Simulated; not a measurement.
# Si4Ir4Nd2, PBE: a self-consistent calculation at fixed positions

Program: an electronic-structure code (development build), plane waves with its own PAW datasets. The cell is strained, with displaced atoms. It was generated, and needn't be a real material.

## Input

Lengths are in Å, energies in eV and positions fractional. Keys for the starting density, mixing and convergence are left out.

```yaml
crystal:
  lattice:
    - [-0.023364, 8.243791, 0.04426]
    - [4.055645, -0.011682, -0.004825]
    - [2.027955, 2.02771, -5.091847]
  atoms:
    - { symbol: Si, position: [0.185383, 0.370673, 0.224366], spin: 0.0 }
    - { symbol: Si, position: [0.663061, 0.364447, 0.280776], spin: 0.0 }
    - { symbol: Si, position: [0.320217, 0.693065, 0.73094], spin: 0.0 }
    - { symbol: Si, position: [0.780763, 0.619722, 0.787634], spin: 0.0 }
    - { symbol: Ir, position: [0.354137, 0.199981, 0.499779], spin: 1.0 }
    - { symbol: Ir, position: [0.883848, 0.272325, 0.50645], spin: 1.0 }
    - { symbol: Ir, position: [0.125591, 0.748283, 0.480093], spin: 1.0 }
    - { symbol: Ir, position: [0.629235, 0.760519, 0.473078], spin: 1.0 }
    - { symbol: Nd, position: [0.993894, 0.965037, 0.007789], spin: -3.0 }
    - { symbol: Nd, position: [0.494058, 0.050231, 0.998919], spin: -3.0 }
kpoints:
  mp_grid: { grid: [3, 5, 4], shift: [0.0, 0.0, 0.0] }
magnetization:
  spin_polarized: true
scf:
  occupations: { method: fermi_dirac }
hamiltonian:
  pseudopotentials: { kind: paw }
  xc: pbe
basis:
  ecutwfc: 420
```

## Result

- Free energy: -64953.8922 eV per cell, -6495.3892 eV per atom (its zero depends on the PAW datasets)
- Energy extrapolated to zero smearing: -64953.7365 eV per cell
- Valence electrons: 112
- k-points at the start of the run: 31
- Spin: collinear
- Total spin moment of the cell: about -6.7 μB

Electrons near each atom are the smooth valence density's integral over a sphere (radii in Å: Si 1.40, Ir 1.40, Nd 1.40). The spheres may overlap, only waves up to 11 Å⁻¹ are summed, and the values aren't ionic charges. The spin moments are the program's own, from other spheres that don't overlap.

| Atom | Electrons | Spin moment, μB |
|---|---|---|
| Si 1 | 4.04 | 0.00 |
| Si 2 | 4.24 | 0.00 |
| Si 3 | 4.60 | 0.00 |
| Si 4 | 3.68 | 0.00 |
| Ir 5 | 16.53 | 0.00 |
| Ir 6 | 16.14 | 0.01 |
| Ir 7 | 16.20 | 0.02 |
| Ir 8 | 16.35 | 0.00 |
| Nd 9 | 11.60 | -3.21 |
| Nd 10 | 11.63 | -3.13 |

Long-wave Fourier components of the smooth valence density, as the integral over the cell of the density times exp(-iG·r), in electrons:

| h k l | d, Å | Re | Im |
|---|---|---|---|
| 1 0 0 | 7.672 | 1.20 | -1.68 |
| 1 0 1 | 5.218 | -1.79 | 1.67 |
| 0 0 1 | 5.100 | -34.6 | -4.03 |
| 2 0 0 | 3.836 | 9.46 | -0.05 |
| 2 0 1 | 3.807 | 10.2 | 0.65 |
| 0 1 1 | 3.772 | 11.9 | -1.14 |
| 0 1 0 | 3.766 | 14.6 | 0.15 |
| 1 0 -1 | 3.672 | -1.30 | 1.43 |
| 1 -1 0 | 3.586 | -2.53 | -6.21 |
| 1 1 1 | 3.573 | 5.85 | 9.74 |
| 1 -1 -1 | 3.223 | 3.19 | -0.75 |
| 1 1 0 | 3.206 | -4.51 | -1.43 |
| 2 -1 0 | 2.899 | -22.8 | 2.79 |
| 2 1 1 | 2.883 | -20.5 | -3.97 |

This state isn't known to be the ground state. An open f shell has many self-consistent states, and a run often ends in a higher one.
